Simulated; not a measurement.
# CuS, r2SCAN with spin-orbit coupling: a self-consistent calculation at fixed positions

Program: an electronic-structure code (development build), plane waves with its own PAW datasets. The cell is a known structure type with other elements put in, at an estimated volume. It was generated, and needn't be a real material.

## Input

Lengths are in Å, energies in eV and positions fractional. Keys for the starting density, mixing and convergence are left out.

```yaml
crystal:
  lattice:
    - [0.0, 2.664664, 2.664664]
    - [2.664664, 0.0, 2.664664]
    - [2.664664, 2.664664, 0.0]
  atoms:
    - { symbol: Cu, position: [0.0, 0.0, 0.0], spin: 1, spin_axis: [0.70711, 0.70711, 0.0] }
    - { symbol: S, position: [0.25, 0.25, 0.25] }
kpoints:
  mp_grid: { grid: [6, 6, 6], shift: [0.0, 0.0, 0.0] }
magnetization:
  noncollinear: true
  spin_orbit: true
scf:
  occupations: { method: fermi_dirac, width: 0.0117 }
hamiltonian:
  pseudopotentials: { kind: paw_fr }
  xc: r2scan
basis:
  ecutwfc: 500
```

## Result

- Free energy: -7535.5348 eV per cell, -3767.7674 eV per atom (its zero depends on the PAW datasets)
- Energy extrapolated to zero smearing: -7535.5343 eV per cell
- Valence electrons: 25
- k-points at the start of the run: 75
- Spin: spinor wavefunctions
- Total spin moment of the cell: about (0.0, 0.0, 0.0) μB

Electrons near each atom are the smooth valence density's integral over a sphere (radii in Å: Cu 1.40, S 1.32). The spheres may overlap, only waves up to 11 Å⁻¹ are summed, and the values aren't ionic charges. The spin moments are the program's own, under a smooth weight round each atom that overlaps its neighbours', so an atom can show some of a neighbour's spin and they needn't add up to the total.

| Atom | Electrons | Spin moment (x, y, z), μB |
|---|---|---|
| Cu 1 | 18.69 | 0.02, 0.02, 0.00 |
| S 2 | 5.34 | 0.01, 0.01, 0.00 |

Long-wave Fourier components of the smooth valence density, as its integral over the cell times exp(-iG·r), in electrons:

| h k l | d, Å | Re | Im |
|---|---|---|---|
| 0 0 1 | 3.077 | 14.7 | -2.70 |
| 0 1 0 | 3.077 | 14.7 | -2.70 |
| 1 0 0 | 3.077 | 14.7 | -2.70 |
| 1 1 1 | 3.077 | 14.7 | 2.70 |
| 0 1 1 | 2.665 | 11.7 | 0.00 |
| 1 0 1 | 2.665 | 11.7 | 0.00 |
| 1 1 0 | 2.665 | 11.7 | 0.00 |
| 0 1 -1 | 1.884 | 11.4 | 0.00 |
| 1 0 -1 | 1.884 | 11.4 | 0.00 |
| 1 1 2 | 1.884 | 11.4 | 0.00 |
| 1 2 1 | 1.884 | 11.4 | 0.00 |
| 1 -1 0 | 1.884 | 11.4 | 0.00 |
| 2 1 1 | 1.884 | 11.4 | 0.00 |
| 0 1 2 | 1.607 | 9.29 | 0.08 |

This state isn't known to be the ground state.
